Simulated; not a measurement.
# Rb2F2, r2SCAN: a self-consistent calculation at fixed positions

Program: an electronic-structure code (development build), plane waves with its own PAW datasets. The cell is strained, with displaced atoms. It was generated, and needn't be a real material.

## Input

Lengths are in Å, energies in eV and positions fractional. Keys for the starting density, mixing and convergence are left out.

```yaml
crystal:
  lattice:
    - [-2.766954, 5.487383, 2.726792]
    - [2.751313, -0.025638, 2.762428]
    - [2.742748, 2.740125, -0.017073]
  atoms:
    - { symbol: Rb, position: [0.991879, 0.986355, 0.02189] }
    - { symbol: Rb, position: [0.49508, 0.543404, 0.952141] }
    - { symbol: F, position: [0.229632, 0.755967, 0.490315] }
    - { symbol: F, position: [0.750197, 0.257161, 0.463646] }
kpoints:
  mp_grid: { grid: [3, 5, 6], shift: [0.0, 0.0, 0.0] }
magnetization:
  spin_polarized: false
scf:
  occupations: { method: tetrahedron }
  lower_state_search: "off"
hamiltonian:
  pseudopotentials: { kind: paw }
  xc: r2scan
basis:
  ecutwfc: 500
```

## Result

- Free energy: -8181.0717 eV per cell, -2045.2679 eV per atom (its zero depends on the PAW datasets)
- Valence electrons: 32
- k-points at the start of the run: 46
- Spin: not polarised

Electrons near each atom are the smooth valence density's integral over a sphere (radii in Å: Rb 1.40, F 0.96). The spheres may overlap, only waves up to 11 Å⁻¹ are summed, and the values aren't ionic charges.

| Atom | Electrons |
|---|---|
| Rb 1 | 7.52 |
| Rb 2 | 7.49 |
| F 3 | 6.73 |
| F 4 | 6.73 |

Long-wave Fourier components of the smooth valence density, as the integral over the cell of the density times exp(-iG·r), in electrons:

| h k l | d, Å | Re | Im |
|---|---|---|---|
| 1 0 0 | 6.345 | 0.91 | 0.20 |
| 0 1 0 | 3.342 | 0.12 | 1.69 |
| 1 0 1 | 3.322 | 0.47 | -1.89 |
| 0 1 1 | 3.310 | -0.94 | -0.47 |
| 1 -1 0 | 3.200 | -2.65 | -0.01 |
| 0 0 1 | 3.187 | -2.62 | -0.94 |
| 2 0 0 | 3.172 | -2.41 | -0.71 |
| 1 1 1 | 3.160 | -2.43 | -1.64 |
| 1 1 0 | 2.762 | 18.0 | -0.15 |
| 1 -1 -1 | 2.751 | 18.0 | -0.03 |
| 2 0 1 | 2.748 | 17.5 | 4.05 |
| 2 -1 0 | 2.536 | -1.05 | -1.21 |
| 1 0 -1 | 2.531 | -1.40 | 1.57 |
| 2 1 1 | 2.511 | -0.46 | -0.23 |

This state isn't known to be the ground state.
